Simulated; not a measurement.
# Si2ErCr2, PBE +U: a self-consistent calculation at fixed positions

Program: an electronic-structure code (development build), plane waves with its own PAW datasets. The cell is a known structure type with other elements put in, at an estimated volume. It was generated, and needn't be a real material.

## Input

Lengths are in Å, energies in eV and positions fractional. Keys for the starting density, mixing and convergence are left out.

```yaml
crystal:
  lattice:
    - [0.0, 3.89955973, 0.0]
    - [3.89955973, 0.0, 0.0]
    - [1.94977986, 1.94977986, -5.0939092]
  atoms:
    - { symbol: Si, position: [0.3786, 0.3786, 0.2428] }
    - { symbol: Si, position: [0.6214, 0.6214, 0.7572] }
    - { symbol: Er, position: [0.0, 0.0, 0.0], spin: 3.0 }
    - { symbol: Cr, position: [0.75, 0.25, 0.5], spin: -3.0 }
    - { symbol: Cr, position: [0.25, 0.75, 0.5], spin: 3.0 }
kpoints:
  mp_grid: { grid: [5, 5, 4], shift: [0.0, 0.0, 0.5] }
magnetization:
  spin_polarized: true
scf:
  occupations: { method: fermi_dirac }
hamiltonian:
  pseudopotentials: { kind: paw }
  xc: pbe
  hubbard:
    projectors: all-electron-ortho-atomic
    sites:
      - { species: Cr, l: d, u_eff: 6.32 }
      - { species: Er, l: f, u_eff: 5.61 }
basis:
  ecutwfc: 420
```

## Result

- Free energy: -20107.8384 eV per cell, -4021.5677 eV per atom (its zero depends on the PAW datasets)
- Energy extrapolated to zero smearing: -20107.8194 eV per cell
- Valence electrons: 58
- k-points at the start of the run: 50 (the crystal's symmetry wasn't imposed)
- Spin: collinear
- Total spin moment of the cell: about 3.0 μB

Electrons near each atom are the smooth valence density's integral over a sphere (radii in Å: Si 1.40, Er 1.40, Cr 1.40). The spheres may overlap, only waves up to 11 Å⁻¹ are summed, and the values aren't ionic charges. The spin moments are the program's own, from other spheres that don't overlap.

| Atom | Electrons | Spin moment, μB |
|---|---|---|
| Si 1 | 3.91 | -0.01 |
| Si 2 | 3.91 | -0.01 |
| Er 3 | 19.90 | 3.02 |
| Cr 4 | 13.79 | -3.50 |
| Cr 5 | 13.79 | 3.49 |

Long-wave Fourier components of the smooth valence density, as its integral over the cell times exp(-iG·r), in electrons:

| h k l | d, Å | Re | Im |
|---|---|---|---|
| 0 0 1 | 5.094 | -5.24 | 0.00 |
| 0 1 0 | 3.642 | 13.6 | 0.00 |
| 1 0 0 | 3.642 | 13.6 | 0.00 |
| 0 1 1 | 3.642 | 13.6 | 0.00 |
| 1 0 1 | 3.642 | 13.6 | 0.00 |
| 1 1 1 | 2.757 | -2.65 | 0.00 |
| 1 -1 0 | 2.757 | -2.65 | 0.00 |
| 0 1 -1 | 2.561 | 13.6 | 0.00 |
| 1 0 -1 | 2.561 | 13.6 | 0.00 |
| 0 1 2 | 2.561 | 13.6 | 0.00 |
| 1 0 2 | 2.561 | 13.6 | 0.00 |
| 0 0 2 | 2.547 | 28.2 | 0.00 |
| 1 1 0 | 2.425 | 28.2 | 0.00 |
| 1 -1 1 | 2.425 | 28.2 | 0.00 |

This state isn't known to be the ground state. An open f shell has many self-consistent states, and a run often ends in a higher one.
